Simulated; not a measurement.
# Ba2F4, r2SCAN: a self-consistent calculation at fixed positions

Program: an electronic-structure code (development build), plane waves with its own PAW datasets. The cell is a known structure type with other elements put in, then strained and with its atoms displaced. It was generated, and needn't be a real material.

## Input

Lengths are in Å, energies in eV and positions fractional. Keys for the starting density, mixing and convergence are left out.

```yaml
crystal:
  lattice:
    - [3.617644, 2.315092, -0.024697]
    - [3.608685, -2.300473, 0.005593]
    - [1.889172, 0.051991, -6.938347]
  atoms:
    - { symbol: Ba, position: [0.191459, 0.801697, 0.763544], spin: 0.1667 }
    - { symbol: Ba, position: [0.80716, 0.193401, 0.253207], spin: 0.1667 }
    - { symbol: F, position: [0.428519, 0.128842, 0.967385], spin: 0.1667 }
    - { symbol: F, position: [0.863452, 0.58522, 0.53352], spin: 0.1667 }
    - { symbol: F, position: [0.575253, 0.828085, 0.023623], spin: 0.1667 }
    - { symbol: F, position: [0.182818, 0.405064, 0.464296], spin: 0.1667 }
kpoints:
  mp_grid: { grid: [5, 5, 3], shift: [0.0, 0.5, 0.0] }
magnetization:
  spin_polarized: true
scf:
  occupations: { method: fermi_dirac, width: 0.0347 }
hamiltonian:
  pseudopotentials: { kind: paw }
  xc: r2scan
basis:
  ecutwfc: 500
total_charge: -1.0
```

## Result

- Free energy: -15143.1363 eV per cell, -2523.8560 eV per atom (its zero depends on the PAW datasets)
- Energy extrapolated to zero smearing: -15143.1319 eV per cell
- Valence electrons: 49
- k-points at the start of the run: 38
- Spin: collinear
- Total spin moment of the cell: about 0.9 μB

Electrons near each atom are the smooth valence density's integral over a sphere (radii in Å: Ba 1.40, F 0.96). The spheres may overlap, only waves up to 11 Å⁻¹ are summed, and the values aren't ionic charges. The spin moments are the program's own, from other spheres that don't overlap.

| Atom | Electrons | Spin moment, μB |
|---|---|---|
| Ba 1 | 7.51 | 0.05 |
| Ba 2 | 7.51 | 0.04 |
| F 3 | 7.38 | -0.05 |
| F 4 | 7.12 | 0.27 |
| F 5 | 7.38 | -0.05 |
| F 6 | 7.13 | 0.26 |

Long-wave Fourier components of the smooth valence density, as its integral over the cell times exp(-iG·r), in electrons:

| h k l | d, Å | Re | Im |
|---|---|---|---|
| 0 0 1 | 6.933 | 0.54 | 0.24 |
| 1 0 0 | 3.848 | -0.67 | -0.77 |
| 0 1 0 | 3.847 | -0.11 | 0.66 |
| 1 0 1 | 3.615 | -8.54 | 0.56 |
| 0 1 1 | 3.575 | 7.79 | 1.93 |
| 1 1 1 | 3.509 | 0.70 | -2.84 |
| 1 1 0 | 3.484 | -11.5 | 0.12 |
| 0 0 2 | 3.466 | 12.4 | 1.67 |
| 0 1 -1 | 3.186 | 21.9 | 1.20 |
| 1 0 -1 | 3.160 | -20.6 | 0.59 |
| 1 1 2 | 2.867 | -26.6 | -0.25 |
| 1 1 -1 | 2.826 | 0.48 | -1.75 |
| 1 0 2 | 2.805 | -0.08 | -1.31 |
| 0 1 2 | 2.768 | 0.56 | 1.59 |

This state isn't known to be the ground state.
